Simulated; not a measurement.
# Al2HgS4, a composed functional: a self-consistent calculation at fixed positions

Program: an electronic-structure code (development build), plane waves with its own PAW datasets. The cell is strained, with displaced atoms. It was generated, and needn't be a real material.

## Input

Lengths are in Å, energies in eV and positions fractional. Keys for the starting density, mixing and convergence are left out.

```yaml
crystal:
  lattice:
    - [-0.152222, 5.326319, 0.093308]
    - [5.54405, -0.152222, 0.051107]
    - [2.648141, 2.499828, -4.941346]
  atoms:
    - { symbol: Al, position: [0.492007, 0.503065, 0.015226] }
    - { symbol: Hg, position: [0.998409, 0.0091, 0.00815] }
    - { symbol: Al, position: [0.749612, 0.23517, 0.516577] }
    - { symbol: S, position: [0.426806, 0.425248, 0.713524] }
    - { symbol: S, position: [0.632669, 0.121889, 0.248426] }
    - { symbol: S, position: [0.895172, 0.843769, 0.720238] }
    - { symbol: S, position: [0.152447, 0.594352, 0.264305] }
kpoints:
  mp_grid: { grid: [2, 2, 2], shift: [0, 0, 0] }
magnetization:
  spin_polarized: false
scf:
  occupations: { method: fermi_dirac }
hamiltonian:
  pseudopotentials: { kind: paw }
  xc:
    exchange: hjs_pbesol
    correlation: pbesol
    exx: { coeff: 0.182, omega: 0.214 }
basis:
  ecutwfc: 420
```

## Result

The hybrid ran on the mesh above. Its free energy and density were then corrected to a 4×4×4 mesh, by adding the change that a PBEsol run showed between the two meshes.

- Free energy: -18314.3095 eV per cell, -2616.3299 eV per atom (its zero depends on the PAW datasets)
- Valence electrons: 50
- k-points at the start of the run: 8
- Spin: not polarised

Electrons near each atom are the smooth valence density's integral over a sphere (radii in Å: Al 1.40, Hg 1.40, S 1.32). The spheres may overlap, only waves up to 11 Å⁻¹ are summed, and the values aren't ionic charges.

| Atom | Electrons |
|---|---|
| Al 1 | 2.60 |
| Hg 2 | 18.76 |
| Al 3 | 2.34 |
| S 4 | 5.46 |
| S 5 | 5.58 |
| S 6 | 5.41 |
| S 7 | 5.49 |

Long-wave Fourier components of the smooth valence density, as its integral over the cell times exp(-iG·r), in electrons:

| h k l | d, Å | Re | Im |
|---|---|---|---|
| 0 0 1 | 5.011 | 14.3 | -1.01 |
| 0 1 0 | 4.888 | 13.0 | -1.26 |
| 0 1 1 | 4.805 | 13.3 | -1.63 |
| 1 0 0 | 4.768 | 13.9 | 1.88 |
| 1 0 1 | 4.629 | 13.5 | -1.64 |
| 1 -1 0 | 3.948 | 14.9 | 1.58 |
| 1 1 1 | 3.731 | 14.8 | -1.26 |
| 1 -1 -1 | 3.119 | 10.8 | -9.31 |
| 1 -1 1 | 3.083 | 15.0 | 10.9 |
| 1 1 0 | 3.050 | 15.1 | 9.81 |
| 1 1 2 | 2.939 | 13.1 | -11.8 |
| 0 1 -1 | 2.886 | 13.3 | 0.45 |
| 1 0 -1 | 2.875 | 12.4 | 0.60 |
| 0 1 2 | 2.835 | 12.3 | -2.49 |

This state isn't known to be the ground state.
